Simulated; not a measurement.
# Br8AuHg2Lu2, a composed functional: a self-consistent calculation at fixed positions

Program: an electronic-structure code (development build), plane waves with its own PAW datasets. The cell is a known structure type with other elements put in, at an estimated volume. It was generated, and needn't be a real material.

## Input

Lengths are in Å, energies in eV and positions fractional. Keys for the starting density, mixing and convergence are left out.

```yaml
crystal:
  lattice:
    - [5.833608, 3.493175, 0.0]
    - [5.833608, -3.493175, 0.0]
    - [3.366206, 0.0, -9.505867]
  atoms:
    - { symbol: Br, position: [0.9144, 0.9144, 0.695] }
    - { symbol: Br, position: [0.0856, 0.0856, 0.305] }
    - { symbol: Au, position: [0.0, 0.0, 0.0] }
    - { symbol: Br, position: [0.3484, 0.3484, 0.4979] }
    - { symbol: Br, position: [0.6516, 0.6516, 0.5021] }
    - { symbol: Br, position: [0.8968, 0.373, 0.8663] }
    - { symbol: Br, position: [0.627, 0.1032, 0.1337] }
    - { symbol: Br, position: [0.1032, 0.627, 0.1337] }
    - { symbol: Br, position: [0.373, 0.8968, 0.8663] }
    - { symbol: Hg, position: [0.1321, 0.1321, 0.6074] }
    - { symbol: Hg, position: [0.8679, 0.8679, 0.3926] }
    - { symbol: Lu, position: [0.3973, 0.3973, 0.8335] }
    - { symbol: Lu, position: [0.6027, 0.6027, 0.1665] }
kpoints:
  mp_grid: { grid: [3, 3, 2], shift: [0.5, 0.5, 0.5] }
magnetization:
  spin_polarized: false
scf:
  occupations: { method: fermi_dirac }
  lower_state_search: "off"
hamiltonian:
  pseudopotentials: { kind: paw }
  xc: { exchange: rpw86, correlation: pbe }
basis:
  ecutwfc: 420
```

## Result

- Free energy: -93167.7275 eV per cell, -7166.7483 eV per atom (its zero depends on the PAW datasets)
- Energy extrapolated to zero smearing: -93167.6136 eV per cell
- Valence electrons: 165
- k-points at the start of the run: 6
- Spin: not polarised

Electrons near each atom are the smooth valence density's integral over a sphere (radii in Å: Br 1.40, Au 1.40, Hg 1.40, Lu 1.40). The spheres may overlap, only waves up to 11 Å⁻¹ are summed, and the values aren't ionic charges.

| Atom | Electrons |
|---|---|
| Br 1 | 6.12 |
| Br 2 | 6.12 |
| Au 3 | 18.24 |
| Br 4 | 6.11 |
| Br 5 | 6.11 |
| Br 6 | 6.20 |
| Br 7 | 6.20 |
| Br 8 | 6.20 |
| Br 9 | 6.20 |
| Hg 10 | 18.67 |
| Hg 11 | 18.67 |
| Lu 12 | 22.49 |
| Lu 13 | 22.49 |

Long-wave Fourier components of the smooth valence density, as its integral over the cell times exp(-iG·r), in electrons:

| h k l | d, Å | Re | Im |
|---|---|---|---|
| 0 0 1 | 9.506 | 12.0 | 0.00 |
| 0 1 0 | 5.897 | 9.19 | 0.00 |
| 1 0 0 | 5.897 | 9.19 | 0.00 |
| 1 1 1 | 5.646 | 17.3 | 0.00 |
| 1 1 0 | 5.499 | 24.0 | 0.00 |
| 0 1 1 | 5.469 | 18.5 | 0.00 |
| 1 0 1 | 5.469 | 18.5 | 0.00 |
| 0 0 2 | 4.753 | 2.05 | 0.00 |
| 0 1 -1 | 4.652 | -46.9 | 0.00 |
| 1 0 -1 | 4.652 | -46.9 | 0.00 |
| 1 1 2 | 4.394 | -38.4 | 0.00 |
| 1 1 -1 | 4.192 | 30.1 | 0.00 |
| 0 1 2 | 4.074 | 26.3 | 0.00 |
| 1 0 2 | 4.074 | 26.3 | 0.00 |

This state isn't known to be the ground state.
